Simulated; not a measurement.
# O4CaGeLi2, a composed functional: a self-consistent calculation at fixed positions

Program: an electronic-structure code (development build), plane waves with its own PAW datasets. The cell is strained, with displaced atoms. It was generated, and needn't be a real material.

## Input

Lengths are in Å, energies in eV and positions fractional. Keys for the starting density, mixing and convergence are left out.

```yaml
crystal:
  lattice:
    - [-2.644882, 2.606965, 3.346575]
    - [2.645412, -2.626649, 3.362332]
    - [2.647092, 2.628859, -3.36192]
  atoms:
    - { symbol: O, position: [0.338767, 0.330413, 0.385753] }
    - { symbol: O, position: [0.67075, 0.05637, 0.009225] }
    - { symbol: O, position: [0.91396, 0.887096, 0.550913] }
    - { symbol: O, position: [0.028173, 0.605696, 0.021802] }
    - { symbol: Ca, position: [0.497288, 0.504756, 0.943438] }
    - { symbol: Ge, position: [0.980034, 0.041084, 0.001251] }
    - { symbol: Li, position: [0.701716, 0.255708, 0.465977] }
    - { symbol: Li, position: [0.213153, 0.698356, 0.429483] }
kpoints:
  mp_grid: { grid: [5, 4, 5], shift: [0.5, 0.0, 0.5] }
magnetization:
  spin_polarized: false
scf:
  occupations: { method: fermi_dirac, width: 0.0133 }
  lower_state_search: "off"
hamiltonian:
  pseudopotentials: { kind: paw }
  xc: { exchange: r2scan, correlation: pbe }
basis:
  ecutwfc: 500
```

## Result

- Free energy: -8815.5244 eV per cell, -1101.9406 eV per atom (its zero depends on the PAW datasets)
- Energy extrapolated to zero smearing: -8815.5244 eV per cell
- Valence electrons: 54
- k-points at the start of the run: 51
- Spin: not polarised

Electrons near each atom are the smooth valence density's integral over a sphere (radii in Å: O 0.95, Ca 1.40, Ge 1.40, Li 1.40). The spheres may overlap, only waves up to 11 Å⁻¹ are summed, and the values aren't ionic charges.

| Atom | Electrons |
|---|---|
| O 1 | 5.89 |
| O 2 | 5.95 |
| O 3 | 5.68 |
| O 4 | 5.69 |
| Ca 5 | 8.47 |
| Ge 6 | 14.97 |
| Li 7 | 3.62 |
| Li 8 | 4.42 |

Long-wave Fourier components of the smooth valence density, as the integral over the cell of the density times exp(-iG·r), in electrons:

| h k l | d, Å | Re | Im |
|---|---|---|---|
| 0 1 0 | 4.155 | 5.02 | -2.36 |
| 1 0 -1 | 4.155 | 9.12 | 5.54 |
| 0 1 -1 | 4.139 | 7.07 | -1.75 |
| 1 0 0 | 4.116 | 8.26 | 3.18 |
| 0 0 1 | 3.724 | 14.2 | -1.92 |
| 1 -1 0 | 3.721 | 14.0 | 3.52 |
| 1 1 -1 | 3.354 | 5.87 | -5.45 |
| 1 -1 -1 | 2.646 | 2.31 | 3.58 |
| 1 -1 1 | 2.618 | 2.08 | 7.59 |
| 1 1 -2 | 2.497 | 12.9 | 7.22 |
| 0 2 -1 | 2.497 | 19.9 | -20.2 |
| 1 1 0 | 2.487 | 12.4 | 14.3 |
| 2 0 -1 | 2.486 | 16.2 | -10.7 |
| 1 0 -2 | 2.230 | 3.35 | 12.1 |

This state isn't known to be the ground state.
